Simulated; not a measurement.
# Y4Pd4Ge4, PBEsol: a self-consistent calculation at fixed positions

Program: an electronic-structure code (development build), plane waves with its own PAW datasets. The cell is a known structure type with other elements put in, at an estimated volume. It was generated, and needn't be a real material.

## Input

Lengths are in Å, energies in eV and positions fractional. Keys for the starting density, mixing and convergence are left out.

```yaml
crystal:
  lattice:
    - [6.014924, 0.0, 0.0]
    - [0.0, 5.971133, 0.0]
    - [-2.404559, 0.0, 6.828102]
  atoms:
    - { symbol: "Y", position: [0.31761, 0.13482, 0.11322] }
    - { symbol: "Y", position: [0.18239, 0.63482, 0.38678] }
    - { symbol: "Y", position: [0.68239, 0.86518, 0.88678] }
    - { symbol: "Y", position: [0.81761, 0.36518, 0.61322] }
    - { symbol: Pd, position: [0.92589, 0.10156, 0.314] }
    - { symbol: Pd, position: [0.57411, 0.60156, 0.186] }
    - { symbol: Pd, position: [0.07411, 0.89844, 0.686] }
    - { symbol: Pd, position: [0.42589, 0.39844, 0.814] }
    - { symbol: Ge, position: [0.31759, 0.13233, 0.55401] }
    - { symbol: Ge, position: [0.18241, 0.63233, 0.94599] }
    - { symbol: Ge, position: [0.68241, 0.86767, 0.44599] }
    - { symbol: Ge, position: [0.81759, 0.36767, 0.05401] }
kpoints:
  mp_grid: { grid: [3, 3, 3], shift: [0.5, 0.0, 0.5] }
magnetization:
  spin_polarized: false
scf:
  occupations: { method: fermi_dirac, width: 0.01 }
  lower_state_search: "off"
hamiltonian:
  pseudopotentials: { kind: paw }
  xc: pbesol
basis:
  ecutwfc: 420
```

## Result

- Free energy: -59831.0885 eV per cell, -4985.9240 eV per atom (its zero depends on the PAW datasets)
- Energy extrapolated to zero smearing: -59831.0857 eV per cell
- Valence electrons: 172
- k-points at the start of the run: 10
- Spin: not polarised

Electrons near each atom are the smooth valence density's integral over a sphere (radii in Å: Y 1.40, Pd 1.40, Ge 1.40). The spheres may overlap, only waves up to 11 Å⁻¹ are summed, and the values aren't ionic charges.

| Atom | Electrons |
|---|---|
| Y 1 | 8.82 |
| Y 2 | 8.82 |
| Y 3 | 8.82 |
| Y 4 | 8.82 |
| Pd 5 | 17.54 |
| Pd 6 | 17.54 |
| Pd 7 | 17.54 |
| Pd 8 | 17.54 |
| Ge 9 | 13.23 |
| Ge 10 | 13.23 |
| Ge 11 | 13.23 |
| Ge 12 | 13.23 |

Long-wave Fourier components of the smooth valence density, as its integral over the cell times exp(-iG·r), in electrons:

| h k l | d, Å | Re | Im |
|---|---|---|---|
| 1 0 -1 | 5.317 | -33.8 | 0.00 |
| 0 1 1 | 4.495 | -33.0 | 0.00 |
| 0 1 -1 | 4.495 | -33.0 | 0.00 |
| 1 1 0 | 4.113 | 20.5 | 0.00 |
| 1 -1 0 | 4.113 | 20.5 | 0.00 |
| 1 1 -1 | 3.971 | 34.4 | 0.00 |
| 1 -1 -1 | 3.971 | -34.4 | 0.00 |
| 1 0 1 | 3.789 | 9.85 | 0.00 |
| 0 0 2 | 3.414 | 0.25 | 0.00 |
| 1 1 1 | 3.199 | -14.7 | 0.00 |
| 1 -1 1 | 3.199 | 14.7 | 0.00 |
| 1 1 -2 | 3.007 | 7.09 | 0.00 |
| 1 -1 -2 | 3.007 | 7.09 | 0.00 |
| 0 2 0 | 2.986 | 7.17 | 0.00 |

This state isn't known to be the ground state.
